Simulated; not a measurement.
# Nd2Pd2P2, PBE: a self-consistent calculation at fixed positions

Program: an electronic-structure code (development build), plane waves with its own PAW datasets. The cell is strained, with displaced atoms. It was generated, and needn't be a real material.

## Input

Lengths are in Å, energies in eV and positions fractional. Keys for the starting density, mixing and convergence are left out.

```yaml
crystal:
  lattice:
    - [2.037878, 3.53438, -0.002221]
    - [-2.142423, 3.594739, 0.033469]
    - [-0.064939, 0.032827, 7.643188]
  atoms:
    - { symbol: Nd, position: [0.043278, 0.06353, 0.475015] }
    - { symbol: Nd, position: [0.998908, 0.003373, 0.024111] }
    - { symbol: Pd, position: [0.717384, 0.609581, 0.736797] }
    - { symbol: Pd, position: [0.415217, 0.339543, 0.246664] }
    - { symbol: P, position: [0.289253, 0.389063, 0.73916] }
    - { symbol: P, position: [0.613083, 0.68688, 0.253023] }
kpoints:
  mp_grid: { grid: [5, 5, 3], shift: [0.0, 0.5, 0.5] }
magnetization:
  spin_polarized: true
scf:
  occupations: { method: fermi_dirac }
hamiltonian:
  pseudopotentials: { kind: paw }
  xc: pbe
basis:
  ecutwfc: 420
```

## Result

- Free energy: -30123.2611 eV per cell, -5020.5435 eV per atom (its zero depends on the PAW datasets)
- Energy extrapolated to zero smearing: -30123.1563 eV per cell
- Valence electrons: 74
- k-points at the start of the run: 38
- Spin: collinear
- Total spin moment of the cell: about 6.4 μB

Electrons near each atom are the smooth valence density's integral over a sphere (radii in Å: Nd 1.40, Pd 1.40, P 1.39). The spheres may overlap, only waves up to 11 Å⁻¹ are summed, and the values aren't ionic charges. The spin moments are the program's own, from other spheres that don't overlap.

| Atom | Electrons | Spin moment, μB |
|---|---|---|
| Nd 1 | 11.71 | 3.08 |
| Nd 2 | 11.64 | 3.14 |
| Pd 3 | 17.76 | -0.03 |
| Pd 4 | 17.98 | -0.04 |
| P 5 | 5.18 | -0.03 |
| P 6 | 5.60 | -0.03 |

Long-wave Fourier components of the smooth valence density, as its integral over the cell times exp(-iG·r), in electrons:

| h k l | d, Å | Re | Im |
|---|---|---|---|
| 0 0 1 | 7.642 | -1.42 | -3.79 |
| 0 0 2 | 3.821 | -16.3 | -3.01 |
| 0 1 0 | 3.651 | -4.71 | -5.41 |
| 1 1 0 | 3.563 | 6.66 | -3.78 |
| 1 0 0 | 3.560 | -0.83 | 3.35 |
| 0 1 1 | 3.319 | -14.1 | -4.14 |
| 0 1 -1 | 3.270 | 16.7 | 7.76 |
| 1 1 1 | 3.240 | 20.7 | -2.98 |
| 1 0 -1 | 3.240 | 15.5 | -6.14 |
| 1 1 -1 | 3.219 | -16.4 | 13.7 |
| 1 0 1 | 3.214 | -14.8 | 7.98 |
| 0 1 2 | 2.665 | 26.5 | 1.34 |
| 1 0 -2 | 2.618 | 20.6 | -6.43 |
| 1 1 2 | 2.617 | 14.7 | -3.93 |

This state isn't known to be the ground state. An open f shell has many self-consistent states, and a run often ends in a higher one.
